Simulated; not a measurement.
# Ti4Re4, revPBE: a self-consistent calculation at fixed positions

Program: an electronic-structure code (development build), plane waves with its own PAW datasets. The cell is a known structure type with other elements put in, at an estimated volume. It was generated, and needn't be a real material.

## Input

Lengths are in Å, energies in eV and positions fractional. Keys for the starting density, mixing and convergence are left out.

```yaml
crystal:
  lattice:
    - [4.574425, 0.0, 0.0]
    - [0.0, 4.574425, 0.0]
    - [0.0, 0.0, 4.574425]
  atoms:
    - { symbol: Ti, position: [0.14, 0.14, 0.14] }
    - { symbol: Ti, position: [0.36, 0.86, 0.64] }
    - { symbol: Ti, position: [0.64, 0.36, 0.86] }
    - { symbol: Ti, position: [0.86, 0.64, 0.36] }
    - { symbol: Re, position: [0.843, 0.843, 0.843] }
    - { symbol: Re, position: [0.657, 0.157, 0.343] }
    - { symbol: Re, position: [0.343, 0.657, 0.157] }
    - { symbol: Re, position: [0.157, 0.343, 0.657] }
kpoints:
  mp_grid: { grid: [4, 4, 4], shift: [0.5, 0.5, 0.5] }
magnetization:
  spin_polarized: false
scf:
  occupations: { method: fermi_dirac }
  lower_state_search: "off"
hamiltonian:
  pseudopotentials: { kind: paw }
  xc: revpbe
basis:
  ecutwfc: 420
```

## Result

- Free energy: -53511.8659 eV per cell, -6688.9832 eV per atom (its zero depends on the PAW datasets)
- Energy extrapolated to zero smearing: -53511.7584 eV per cell
- Valence electrons: 108
- k-points at the start of the run: 4
- Spin: not polarised

Electrons near each atom are the smooth valence density's integral over a sphere (radii in Å: Ti 1.40, Re 1.40). The spheres may overlap, only waves up to 11 Å⁻¹ are summed, and the values aren't ionic charges.

| Atom | Electrons |
|---|---|
| Ti 1 | 12.44 |
| Ti 2 | 12.44 |
| Ti 3 | 12.44 |
| Ti 4 | 12.44 |
| Re 5 | 14.57 |
| Re 6 | 14.57 |
| Re 7 | 14.57 |
| Re 8 | 14.57 |

Long-wave Fourier components of the smooth valence density, as its integral over the cell times exp(-iG·r), in electrons:

| h k l | d, Å | Re | Im |
|---|---|---|---|
| 0 1 1 | 3.235 | 0.00 | 1.06 |
| 0 1 -1 | 3.235 | 0.00 | 1.06 |
| 1 0 1 | 3.235 | 0.00 | 1.06 |
| 1 0 -1 | 3.235 | 0.00 | -1.06 |
| 1 1 0 | 3.235 | 0.00 | 1.06 |
| 1 -1 0 | 3.235 | 0.00 | 1.06 |
| 1 1 1 | 2.641 | 11.7 | -4.48 |
| 1 1 -1 | 2.641 | 11.7 | 4.48 |
| 1 -1 1 | 2.641 | 11.7 | 4.48 |
| 1 -1 -1 | 2.641 | 11.7 | -4.48 |
| 0 0 2 | 2.287 | -13.4 | 0.00 |
| 0 2 0 | 2.287 | -13.4 | 0.00 |
| 2 0 0 | 2.287 | -13.4 | 0.00 |
| 0 1 2 | 2.046 | 0.00 | -2.84 |

This state isn't known to be the ground state.
